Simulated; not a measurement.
# Ti2Fe4O10, r2SCAN: a self-consistent calculation at fixed positions

Program: an electronic-structure code (development build), plane waves with its own PAW datasets. The cell matches entry 1011342 of the Crystallography Open Database, at 1.012 times its volume per atom.

## Input

Lengths are in Å, energies in eV and positions fractional. Keys for the starting density, mixing and convergence are left out.

```yaml
crystal:
  lattice:
    - [1.8702015, 4.91524098, 0.0]
    - [1.8702015, -4.91524098, 0.0]
    - [0.0, 0.0, -9.97106086]
  atoms:
    - { symbol: Ti, position: [0.19, 0.81, 0.75] }
    - { symbol: Ti, position: [0.81, 0.19, 0.25] }
    - { symbol: Fe, position: [0.135, 0.865, 0.44] }
    - { symbol: Fe, position: [0.865, 0.135, 0.94] }
    - { symbol: Fe, position: [0.865, 0.135, 0.56] }
    - { symbol: Fe, position: [0.135, 0.865, 0.06] }
    - { symbol: O, position: [0.73, 0.27, 0.75] }
    - { symbol: O, position: [0.27, 0.73, 0.25] }
    - { symbol: O, position: [0.045, 0.955, 0.89] }
    - { symbol: O, position: [0.955, 0.045, 0.39] }
    - { symbol: O, position: [0.955, 0.045, 0.11] }
    - { symbol: O, position: [0.045, 0.955, 0.61] }
    - { symbol: O, position: [0.31, 0.69, 0.905] }
    - { symbol: O, position: [0.69, 0.31, 0.405] }
    - { symbol: O, position: [0.69, 0.31, 0.095] }
    - { symbol: O, position: [0.31, 0.69, 0.595] }
kpoints:
  mp_grid: { grid: [5, 5, 2], shift: [0.5, 0.5, 0.0] }
magnetization:
  spin_polarized: false
scf:
  occupations: { method: fermi_dirac }
  lower_state_search: "off"
hamiltonian:
  pseudopotentials: { kind: paw }
  xc: r2scan
basis:
  ecutwfc: 500
```

## Result

- Free energy: -28639.7378 eV per cell, -1789.9836 eV per atom (its zero depends on the PAW datasets)
- Energy extrapolated to zero smearing: -28639.5254 eV per cell
- Valence electrons: 148
- k-points at the start of the run: 18
- Spin: not polarised

Electrons near each atom are the smooth valence density's integral over a sphere (radii in Å: Ti 1.40, Fe 1.40, O 0.95). The spheres may overlap, only waves up to 11 Å⁻¹ are summed, and the values aren't ionic charges.

| Atom | Electrons |
|---|---|
| Ti 1 | 11.98 |
| Ti 2 | 11.98 |
| Fe 3 | 16.18 |
| Fe 4 | 16.18 |
| Fe 5 | 16.18 |
| Fe 6 | 16.18 |
| O 7 | 5.76 |
| O 8 | 5.76 |
| O 9 | 5.72 |
| O 10 | 5.72 |
| O 11 | 5.72 |
| O 12 | 5.72 |
| O 13 | 5.72 |
| O 14 | 5.72 |
| O 15 | 5.72 |
| O 16 | 5.72 |

Long-wave Fourier components of the smooth valence density, as its integral over the cell times exp(-iG·r), in electrons:

| h k l | d, Å | Re | Im |
|---|---|---|---|
| 0 0 2 | 4.986 | 22.3 | 0.00 |
| 1 -1 0 | 4.915 | -28.5 | 0.00 |
| 1 -1 1 | 4.409 | -5.33 | 0.00 |
| 1 -1 -1 | 4.409 | 5.33 | 0.00 |
| 1 -1 2 | 3.500 | 14.4 | 0.00 |
| 1 -1 -2 | 3.500 | 14.4 | 0.00 |
| 0 1 0 | 3.496 | 48.2 | 0.00 |
| 1 0 0 | 3.496 | 48.2 | 0.00 |
| 0 1 1 | 3.299 | -4.93 | 0.00 |
| 0 1 -1 | 3.299 | 4.93 | 0.00 |
| 1 0 1 | 3.299 | 4.93 | 0.00 |
| 1 0 -1 | 3.299 | -4.93 | 0.00 |
| 0 1 2 | 2.862 | 18.1 | 0.00 |
| 0 1 -2 | 2.862 | 18.1 | 0.00 |

This state isn't known to be the ground state.
